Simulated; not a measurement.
# Co2V2O8, PBE +U: a self-consistent calculation at fixed positions

Program: an electronic-structure code (development build), plane waves with its own PAW datasets. The cell is a known structure type with other elements put in, at an estimated volume. It was generated, and needn't be a real material.

## Input

Lengths are in Å, energies in eV and positions fractional. Keys for the starting density, mixing and convergence are left out.

```yaml
crystal:
  lattice:
    - [2.82557076, 4.15291328, 0.0]
    - [2.82557076, -4.15291328, 0.0]
    - [0.0, 0.0, -6.13649577]
  atoms:
    - { symbol: Co, position: [0.0, 0.0, 0.0], spin: 3.0 }
    - { symbol: Co, position: [0.0, 0.0, 0.5], spin: -3.0 }
    - { symbol: V, position: [0.3599, 0.6401, 0.75], spin: 2.0 }
    - { symbol: V, position: [0.6401, 0.3599, 0.25], spin: -2.0 }
    - { symbol: O, position: [0.2413, 0.7587, 0.9676] }
    - { symbol: O, position: [0.7587, 0.2413, 0.4676] }
    - { symbol: O, position: [0.7587, 0.2413, 0.0324] }
    - { symbol: O, position: [0.2413, 0.7587, 0.5324] }
    - { symbol: O, position: [0.2154, 0.2552, 0.75] }
    - { symbol: O, position: [0.7846, 0.7448, 0.25] }
    - { symbol: O, position: [0.2552, 0.2154, 0.25] }
    - { symbol: O, position: [0.7448, 0.7846, 0.75] }
kpoints:
  mp_grid: { grid: [4, 4, 3], shift: [0.0, 0.0, 0.0] }
magnetization:
  spin_polarized: true
scf:
  occupations: { method: methfessel_paxton, width: 0.0211 }
hamiltonian:
  pseudopotentials: { kind: paw }
  xc: pbe
  hubbard:
    projectors: all-electron-ortho-atomic
    sites:
      - { species: Co, l: d, u_eff: 4.59 }
      - { species: V, l: d, u_eff: 1.98 }
basis:
  ecutwfc: 420
```

## Result

- Free energy: -20608.4508 eV per cell, -1717.3709 eV per atom (its zero depends on the PAW datasets)
- Energy extrapolated to zero smearing: -20608.4508 eV per cell
- Valence electrons: 108
- k-points at the start of the run: 17
- Spin: collinear
- Total spin moment of the cell: about 0.0 μB

Electrons near each atom are the smooth valence density's integral over a sphere (radii in Å: Co 1.39, V 1.40, O 0.95). The spheres may overlap, only waves up to 11 Å⁻¹ are summed, and the values aren't ionic charges. The spin moments are the program's own, from other spheres that don't overlap.

| Atom | Electrons | Spin moment, μB |
|---|---|---|
| Co 1 | 16.58 | 2.98 |
| Co 2 | 16.58 | -2.98 |
| V 3 | 14.60 | 0.00 |
| V 4 | 14.60 | 0.00 |
| O 5 | 5.72 | 0.09 |
| O 6 | 5.72 | -0.09 |
| O 7 | 5.72 | 0.09 |
| O 8 | 5.72 | -0.09 |
| O 9 | 5.71 | 0.00 |
| O 10 | 5.71 | 0.00 |
| O 11 | 5.71 | 0.00 |
| O 12 | 5.71 | 0.00 |

Long-wave Fourier components of the smooth valence density, as its integral over the cell times exp(-iG·r), in electrons:

| h k l | d, Å | Re | Im |
|---|---|---|---|
| 0 1 0 | 4.672 | 18.9 | 0.00 |
| 1 0 0 | 4.672 | 18.9 | 0.00 |
| 1 -1 0 | 4.153 | 23.6 | 0.00 |
| 0 1 1 | 3.717 | -18.1 | 0.00 |
| 0 1 -1 | 3.717 | 18.1 | 0.00 |
| 1 0 1 | 3.717 | 18.1 | 0.00 |
| 1 0 -1 | 3.717 | -18.1 | 0.00 |
| 1 -1 1 | 3.439 | -21.7 | 0.00 |
| 1 -1 -1 | 3.439 | 21.7 | 0.00 |
| 0 0 2 | 3.068 | 6.45 | 0.00 |
| 1 1 0 | 2.826 | 39.5 | 0.00 |
| 0 1 2 | 2.565 | 31.1 | 0.00 |
| 0 1 -2 | 2.565 | 31.1 | 0.00 |
| 1 0 2 | 2.565 | 31.1 | 0.00 |

This state isn't known to be the ground state.
